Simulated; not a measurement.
# S4Na6Au2, revPBE: a self-consistent calculation at fixed positions

Program: an electronic-structure code (development build), plane waves with its own PAW datasets. The cell is strained, with displaced atoms. It was generated, and needn't be a real material.

## Input

Lengths are in Å, energies in eV and positions fractional. Keys for the starting density, mixing and convergence are left out.

```yaml
crystal:
  lattice:
    - [3.807779, 2.207963, 5.58701]
    - [-3.821294, 2.178207, 5.608062]
    - [-0.032527, -4.500987, 5.643001]
  atoms:
    - { symbol: S, position: [0.129976, 0.137876, 0.123757] }
    - { symbol: S, position: [0.370221, 0.357549, 0.352219] }
    - { symbol: S, position: [0.88178, 0.833584, 0.883829] }
    - { symbol: S, position: [0.641847, 0.620904, 0.635927] }
    - { symbol: Na, position: [0.972236, 0.527334, 0.230333] }
    - { symbol: Na, position: [0.262706, 0.951351, 0.518785] }
    - { symbol: Na, position: [0.539106, 0.246141, 0.959701] }
    - { symbol: Na, position: [0.999521, 0.45531, 0.764034] }
    - { symbol: Na, position: [0.759077, 0.007482, 0.468138] }
    - { symbol: Na, position: [0.485947, 0.743247, 0.030566] }
    - { symbol: Au, position: [0.992153, 0.024945, 0.992793] }
    - { symbol: Au, position: [0.498926, 0.493347, 0.513921] }
kpoints:
  mp_grid: { grid: [3, 3, 3], shift: [0.5, 0.0, 0.0] }
magnetization:
  spin_polarized: false
scf:
  occupations: { method: fermi_dirac }
  lower_state_search: "off"
hamiltonian:
  pseudopotentials: { kind: paw }
  xc: revpbe
basis:
  ecutwfc: 420
```

## Result

- Free energy: -38877.7692 eV per cell, -3239.8141 eV per atom (its zero depends on the PAW datasets)
- Energy extrapolated to zero smearing: -38877.7692 eV per cell
- Valence electrons: 116
- k-points at the start of the run: 14
- Spin: not polarised

Electrons near each atom are the smooth valence density's integral over a sphere (radii in Å: S 1.32, Na 1.40, Au 1.40). The spheres may overlap, only waves up to 11 Å⁻¹ are summed, and the values aren't ionic charges.

| Atom | Electrons |
|---|---|
| S 1 | 5.58 |
| S 2 | 5.33 |
| S 3 | 5.41 |
| S 4 | 5.52 |
| Na 5 | 8.29 |
| Na 6 | 8.23 |
| Na 7 | 8.27 |
| Na 8 | 8.31 |
| Na 9 | 8.23 |
| Na 10 | 8.24 |
| Au 11 | 18.15 |
| Au 12 | 18.03 |

Long-wave Fourier components of the smooth valence density, as the integral over the cell of the density times exp(-iG·r), in electrons:

| h k l | d, Å | Re | Im |
|---|---|---|---|
| 0 0 1 | 6.249 | 2.63 | 1.67 |
| 1 0 0 | 6.161 | 0.50 | 3.40 |
| 0 1 0 | 6.146 | -1.36 | -2.10 |
| 1 1 1 | 5.612 | 0.16 | 0.05 |
| 0 1 1 | 5.248 | 19.0 | -5.04 |
| 1 1 0 | 5.205 | 19.2 | -3.20 |
| 1 0 1 | 5.202 | 20.6 | 1.24 |
| 1 0 -1 | 3.865 | 27.9 | 2.45 |
| 0 1 -1 | 3.839 | 20.6 | -1.35 |
| 1 -1 0 | 3.814 | 23.5 | 1.01 |
| 1 1 2 | 3.585 | 21.0 | -0.51 |
| 1 2 1 | 3.547 | 21.1 | -5.75 |
| 2 1 1 | 3.538 | 24.8 | -0.24 |
| 1 1 -1 | 3.274 | -3.33 | -4.19 |

This state isn't known to be the ground state.
